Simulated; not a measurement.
# GdTl3, a composed functional: a self-consistent calculation at fixed positions

Program: an electronic-structure code (development build), plane waves with its own PAW datasets. The cell is strained, with displaced atoms. It was generated, and needn't be a real material.

## Input

Lengths are in Å, energies in eV and positions fractional. Keys for the starting density, mixing and convergence are left out.

```yaml
crystal:
  lattice:
    - [4.547715, -0.000699, -0.001096]
    - [-0.000699, 4.547399, -0.000484]
    - [-0.001096, -0.000484, 4.547648]
  atoms:
    - { symbol: Gd, position: [0.005359, 0.073096, 0.980913], spin: 7.0 }
    - { symbol: Tl, position: [0.929882, 0.445773, 0.481626] }
    - { symbol: Tl, position: [0.425138, 0.985123, 0.439426] }
    - { symbol: Tl, position: [0.504329, 0.419426, 0.002206] }
kpoints:
  mp_grid: { grid: [2, 2, 2], shift: [0, 0, 0] }
magnetization:
  spin_polarized: true
scf:
  occupations: { method: fermi_dirac }
hamiltonian:
  pseudopotentials: { kind: paw }
  xc:
    exchange: pbe
    correlation: pbe
    exx: { coeff: 0.456, omega: 0.233 }
basis:
  ecutwfc: 420
```

## Result

The hybrid ran on the mesh above. Its free energy and density were then corrected to a 4×4×4 mesh, by adding the change that a PBE run showed between the two meshes.

- Free energy: -43688.1182 eV per cell, -10922.0295 eV per atom (its zero depends on the PAW datasets)
- Valence electrons: 57
- k-points at the start of the run: 8
- Spin: collinear
- Total spin moment of the cell: about 7.0 μB

Electrons near each atom are the smooth valence density's integral over a sphere (radii in Å: Gd 1.40, Tl 1.40). The spheres may overlap, only waves up to 11 Å⁻¹ are summed, and the values aren't ionic charges. The spin moments are the program's own, from other spheres that don't overlap.

| Atom | Electrons | Spin moment, μB |
|---|---|---|
| Gd 1 | 15.92 | 7.12 |
| Tl 2 | 11.52 | 0.00 |
| Tl 3 | 11.49 | -0.01 |
| Tl 4 | 11.59 | -0.01 |

Long-wave Fourier components of the smooth valence density, as its integral over the cell times exp(-iG·r), in electrons:

| h k l | d, Å | Re | Im |
|---|---|---|---|
| 1 0 0 | 4.548 | 4.19 | -0.49 |
| 0 0 1 | 4.548 | 4.72 | -3.17 |
| 0 1 0 | 4.547 | 4.31 | -13.1 |
| 1 0 -1 | 3.216 | 3.73 | -3.28 |
| 1 -1 0 | 3.216 | 2.00 | -2.69 |
| 0 1 -1 | 3.216 | 2.77 | -5.95 |
| 0 1 1 | 3.215 | 3.77 | -7.36 |
| 1 1 0 | 3.215 | 4.63 | -11.0 |
| 1 0 1 | 3.215 | 2.01 | 2.88 |
| 1 -1 -1 | 2.626 | 25.6 | -0.31 |
| 1 1 -1 | 2.626 | 23.0 | 2.26 |
| 1 -1 1 | 2.626 | 22.8 | 6.96 |
| 1 1 1 | 2.625 | 20.8 | 8.69 |
| 2 0 0 | 2.274 | 18.2 | 6.78 |

This state isn't known to be the ground state.
